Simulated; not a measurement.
# Bi2As2O8, r2SCAN: a self-consistent calculation at fixed positions

Program: an electronic-structure code (development build), plane waves with its own PAW datasets. The cell matches entry 9007425 of the Crystallography Open Database, at 0.977 times its volume per atom.

## Input

Lengths are in Å, energies in eV and positions fractional. Keys for the starting density, mixing and convergence are left out.

```yaml
crystal:
  lattice:
    - [-2.52013887, 2.52013887, 5.80425685]
    - [2.52013887, -2.52013887, 5.80425685]
    - [2.52013887, 2.52013887, -5.80425685]
  atoms:
    - { symbol: Bi, position: [0.5, 0.5, 0.0] }
    - { symbol: Bi, position: [0.25, 0.75, 0.5] }
    - { symbol: As, position: [0.0, 0.0, 0.0] }
    - { symbol: As, position: [0.75, 0.25, 0.5] }
    - { symbol: O, position: [0.229, 0.293, 0.362] }
    - { symbol: O, position: [0.043, 0.181, 0.564] }
    - { symbol: O, position: [0.931, 0.867, 0.638] }
    - { symbol: O, position: [0.617, 0.479, 0.436] }
    - { symbol: O, position: [0.521, 0.957, 0.138] }
    - { symbol: O, position: [0.707, 0.069, 0.936] }
    - { symbol: O, position: [0.819, 0.383, 0.862] }
    - { symbol: O, position: [0.133, 0.771, 0.064] }
kpoints:
  mp_grid: { grid: [4, 4, 5], shift: [0.5, 0.5, 0.5] }
magnetization:
  spin_polarized: false
scf:
  occupations: { method: fermi_dirac }
  lower_state_search: "off"
hamiltonian:
  pseudopotentials: { kind: paw }
  xc: r2scan
basis:
  ecutwfc: 500
```

## Result

- Free energy: -39094.1284 eV per cell, -3257.8440 eV per atom (its zero depends on the PAW datasets)
- Energy extrapolated to zero smearing: -39094.1284 eV per cell
- Valence electrons: 108
- k-points at the start of the run: 40
- Spin: not polarised

Electrons near each atom are the smooth valence density's integral over a sphere (radii in Å: Bi 1.40, As 1.40, O 0.95). The spheres may overlap, only waves up to 11 Å⁻¹ are summed, and the values aren't ionic charges.

| Atom | Electrons |
|---|---|
| Bi 1 | 12.39 |
| Bi 2 | 12.39 |
| As 3 | 18.16 |
| As 4 | 18.16 |
| O 5 | 5.92 |
| O 6 | 5.92 |
| O 7 | 5.92 |
| O 8 | 5.92 |
| O 9 | 5.92 |
| O 10 | 5.92 |
| O 11 | 5.92 |
| O 12 | 5.92 |

Long-wave Fourier components of the smooth valence density, as its integral over the cell times exp(-iG·r), in electrons:

| h k l | d, Å | Re | Im |
|---|---|---|---|
| 0 1 0 | 4.623 | 7.17 | -7.17 |
| 0 1 -1 | 4.623 | 7.17 | 7.17 |
| 1 0 0 | 4.623 | 7.17 | 7.17 |
| 1 0 -1 | 4.623 | 7.17 | -7.17 |
| 1 2 -2 | 3.069 | 5.69 | -5.69 |
| 1 2 -1 | 3.069 | 5.69 | 5.69 |
| 2 1 -2 | 3.069 | 5.69 | 5.69 |
| 2 1 -1 | 3.069 | 5.69 | -5.69 |
| 0 2 -1 | 3.037 | 38.1 | 0.00 |
| 1 1 0 | 3.037 | 38.1 | 0.00 |
| 1 1 -2 | 3.037 | 38.1 | 0.00 |
| 2 0 -1 | 3.037 | 38.1 | 0.00 |
| 2 2 -2 | 2.902 | 19.2 | 0.00 |
| 1 -1 1 | 2.520 | 11.3 | 0.00 |

This state isn't known to be the ground state.
